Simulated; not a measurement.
# Nb4N4, a composed functional: a self-consistent calculation at fixed positions

Program: an electronic-structure code (development build), plane waves with its own PAW datasets. The cell is strained, with displaced atoms. It was generated, and needn't be a real material.

## Input

Lengths are in Å, energies in eV and positions fractional. Keys for the starting density, mixing and convergence are left out.

```yaml
crystal:
  lattice:
    - [-2.200398, 0.000192, 2.204894]
    - [2.201736, -4.401255, 2.205848]
    - [2.196379, 4.396281, 2.201257]
  atoms:
    - { symbol: Nb, position: [0.98316, 0.24747, 0.746469] }
    - { symbol: Nb, position: [0.993234, 0.752923, 0.247422] }
    - { symbol: Nb, position: [0.500036, 0.255244, 0.254058] }
    - { symbol: Nb, position: [0.496823, 0.755634, 0.752765] }
    - { symbol: "N", position: [0.008254, 0.01132, 0.994912] }
    - { symbol: "N", position: [0.014778, 0.48304, 0.498118] }
    - { symbol: "N", position: [0.500027, 0.994644, 0.49883] }
    - { symbol: "N", position: [0.515973, 0.509976, 0.019572] }
kpoints:
  mp_grid: { grid: [6, 4, 4], shift: [0.5, 0.5, 0.5] }
magnetization:
  spin_polarized: false
scf:
  occupations: { method: fermi_dirac }
  lower_state_search: "off"
hamiltonian:
  pseudopotentials: { kind: paw }
  xc: { exchange: r2scan, correlation: pbesol }
basis:
  ecutwfc: 500
```

## Result

- Free energy: -19835.9199 eV per cell, -2479.4900 eV per atom (its zero depends on the PAW datasets)
- Energy extrapolated to zero smearing: -19835.8495 eV per cell
- Valence electrons: 72
- k-points at the start of the run: 48
- Spin: not polarised

Electrons near each atom are the smooth valence density's integral over a sphere (radii in Å: Nb 1.40, N 1.02). The spheres may overlap, only waves up to 11 Å⁻¹ are summed, and the values aren't ionic charges.

| Atom | Electrons |
|---|---|
| Nb 1 | 11.73 |
| Nb 2 | 11.74 |
| Nb 3 | 11.78 |
| Nb 4 | 11.67 |
| N 5 | 5.16 |
| N 6 | 5.16 |
| N 7 | 5.16 |
| N 8 | 5.16 |

Long-wave Fourier components of the smooth valence density, as its integral over the cell times exp(-iG·r), in electrons:

| h k l | d, Å | Re | Im |
|---|---|---|---|
| 0 1 0 | 5.086 | 0.40 | -0.35 |
| 0 0 1 | 5.078 | -0.18 | -0.47 |
| 0 1 -1 | 4.399 | -0.03 | -0.25 |
| 1 0 0 | 3.115 | -0.05 | 0.77 |
| 0 1 1 | 3.113 | 0.06 | 1.86 |
| 1 1 0 | 2.658 | 0.63 | -0.99 |
| 1 0 1 | 2.657 | -0.16 | 0.86 |
| 0 2 -1 | 2.655 | -0.27 | -1.34 |
| 1 -1 0 | 2.655 | -0.24 | 0.64 |
| 1 0 -1 | 2.653 | 0.27 | -0.02 |
| 0 1 -2 | 2.651 | -0.21 | -1.17 |
| 0 2 0 | 2.543 | -10.3 | 0.83 |
| 1 -1 1 | 2.542 | -10.3 | -2.30 |
| 1 1 -1 | 2.542 | -10.2 | -1.08 |

This state isn't known to be the ground state.
